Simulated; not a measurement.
# F6CrNi, r2SCAN: a self-consistent calculation at fixed positions

Program: an electronic-structure code (development build), plane waves with its own PAW datasets. The cell is a known structure type with other elements put in, at an estimated volume. It was generated, and needn't be a real material.

## Input

Lengths are in Å, energies in eV and positions fractional. Keys for the starting density, mixing and convergence are left out.

```yaml
crystal:
  lattice:
    - [4.88251595, 0.0, 0.0]
    - [-2.44125797, 4.22838626, 0.0]
    - [0.0, -2.81892118, 4.38547157]
  atoms:
    - { symbol: F, position: [0.421, 0.23, 0.249] }
    - { symbol: F, position: [0.019, 0.44, 0.249] }
    - { symbol: F, position: [0.809, 0.828, 0.249] }
    - { symbol: F, position: [0.579, 0.77, 0.751] }
    - { symbol: F, position: [0.981, 0.56, 0.751] }
    - { symbol: F, position: [0.191, 0.172, 0.751] }
    - { symbol: Cr, position: [0.5, 0.0, 0.5] }
    - { symbol: Ni, position: [0.0, 0.0, 0.0] }
kpoints:
  mp_grid: { grid: [5, 5, 4], shift: [0.0, 0.5, 0.0] }
magnetization:
  spin_polarized: true
scf:
  occupations: { method: fermi_dirac }
hamiltonian:
  pseudopotentials: { kind: paw }
  xc: r2scan
basis:
  ecutwfc: 500
```

## Result

- Free energy: -14085.8432 eV per cell, -1760.7304 eV per atom (its zero depends on the PAW datasets)
- Energy extrapolated to zero smearing: -14085.7886 eV per cell
- Valence electrons: 74
- k-points at the start of the run: 51
- Spin: collinear
- Total spin moment of the cell: about 4.0 μB

Electrons near each atom are the smooth valence density's integral over a sphere (radii in Å: F 0.96, Cr 1.40, Ni 1.38). The spheres may overlap, only waves up to 11 Å⁻¹ are summed, and the values aren't ionic charges. The spin moments are the program's own, from other spheres that don't overlap.

| Atom | Electrons | Spin moment, μB |
|---|---|---|
| F 1 | 6.68 | -0.03 |
| F 2 | 6.68 | -0.03 |
| F 3 | 6.68 | -0.03 |
| F 4 | 6.68 | -0.03 |
| F 5 | 6.68 | -0.03 |
| F 6 | 6.68 | -0.03 |
| Cr 7 | 12.48 | 2.88 |
| Ni 8 | 18.65 | 0.87 |

Long-wave Fourier components of the smooth valence density, as its integral over the cell times exp(-iG·r), in electrons:

| h k l | d, Å | Re | Im |
|---|---|---|---|
| 0 0 1 | 4.386 | 4.53 | 0.00 |
| 0 1 -1 | 4.026 | 10.1 | 0.00 |
| 1 0 0 | 4.026 | 10.1 | 0.00 |
| 1 -1 0 | 4.026 | 10.1 | 0.00 |
| 1 -1 1 | 3.557 | 20.2 | 0.00 |
| 1 0 -1 | 3.557 | 20.2 | 0.00 |
| 0 1 0 | 3.557 | 20.2 | 0.00 |
| 0 1 -2 | 2.596 | 24.0 | 0.00 |
| 1 0 1 | 2.596 | 24.0 | 0.00 |
| 1 -1 -1 | 2.596 | 24.0 | 0.00 |
| 2 -1 0 | 2.441 | 7.18 | 0.00 |
| 1 1 -1 | 2.441 | 7.18 | 0.00 |
| 1 -2 1 | 2.441 | 7.18 | 0.00 |
| 1 -1 2 | 2.234 | -0.42 | 0.00 |

This state isn't known to be the ground state.
